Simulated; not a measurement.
# Ba2CaTeO6, PBE: a self-consistent calculation at fixed positions

Program: an electronic-structure code (development build), plane waves with its own PAW datasets. The cell is strained, with displaced atoms. It was generated, and needn't be a real material.

## Input

Lengths are in Å, energies in eV and positions fractional. Keys for the starting density, mixing and convergence are left out.

```yaml
crystal:
  lattice:
    - [-0.047189, 4.054363, 4.067902]
    - [4.010678, -0.001774, 4.022487]
    - [4.124966, 4.123238, -0.116063]
  atoms:
    - { symbol: Ba, position: [0.250385, 0.212679, 0.281188] }
    - { symbol: Ba, position: [0.779741, 0.757581, 0.751616] }
    - { symbol: Ca, position: [0.001831, 0.995199, 0.967423] }
    - { symbol: Te, position: [0.548512, 0.520394, 0.452179] }
    - { symbol: O, position: [0.71688, 0.304805, 0.240553] }
    - { symbol: O, position: [0.295027, 0.686623, 0.279337] }
    - { symbol: O, position: [0.352701, 0.643246, 0.697166] }
    - { symbol: O, position: [0.730372, 0.225018, 0.732412] }
    - { symbol: O, position: [0.252788, 0.310082, 0.748303] }
    - { symbol: O, position: [0.75577, 0.737007, 0.271057] }
kpoints:
  mp_grid: { grid: [4, 4, 4], shift: [0.5, 0.5, 0.5] }
magnetization:
  spin_polarized: false
scf:
  occupations: { method: fermi_dirac }
  lower_state_search: "off"
hamiltonian:
  pseudopotentials: { kind: paw }
  xc: pbe
basis:
  ecutwfc: 420
```

## Result

- Free energy: -24101.1366 eV per cell, -2410.1137 eV per atom (its zero depends on the PAW datasets)
- Energy extrapolated to zero smearing: -24101.1366 eV per cell
- Valence electrons: 82
- k-points at the start of the run: 32
- Spin: not polarised

Electrons near each atom are the smooth valence density's integral over a sphere (radii in Å: Ba 1.40, Ca 1.40, Te 1.40, O 0.95). The spheres may overlap, only waves up to 11 Å⁻¹ are summed, and the values aren't ionic charges.

| Atom | Electrons |
|---|---|
| Ba 1 | 7.42 |
| Ba 2 | 7.46 |
| Ca 3 | 8.88 |
| Te 4 | 17.48 |
| O 5 | 5.88 |
| O 6 | 5.88 |
| O 7 | 6.17 |
| O 8 | 5.81 |
| O 9 | 5.69 |
| O 10 | 5.94 |

Long-wave Fourier components of the smooth valence density, as its integral over the cell times exp(-iG·r), in electrons:

| h k l | d, Å | Re | Im |
|---|---|---|---|
| 0 0 1 | 4.843 | -9.31 | -1.96 |
| 1 0 0 | 4.736 | -9.44 | 4.48 |
| 0 1 0 | 4.667 | -11.7 | 0.96 |
| 1 1 1 | 4.664 | -12.7 | 2.89 |
| 1 1 0 | 4.100 | 17.4 | -1.39 |
| 1 0 1 | 4.089 | 18.3 | 3.44 |
| 0 1 1 | 4.089 | 19.8 | 1.05 |
| 1 0 -1 | 2.954 | 12.4 | -3.89 |
| 0 1 -1 | 2.920 | 11.4 | -5.70 |
| 1 1 2 | 2.914 | 12.5 | -3.96 |
| 2 1 1 | 2.871 | 11.5 | -2.91 |
| 1 -1 0 | 2.869 | 16.1 | 3.07 |
| 1 2 1 | 2.840 | 13.6 | 3.83 |
| 1 1 -1 | 2.514 | 1.65 | 4.22 |

This state isn't known to be the ground state.
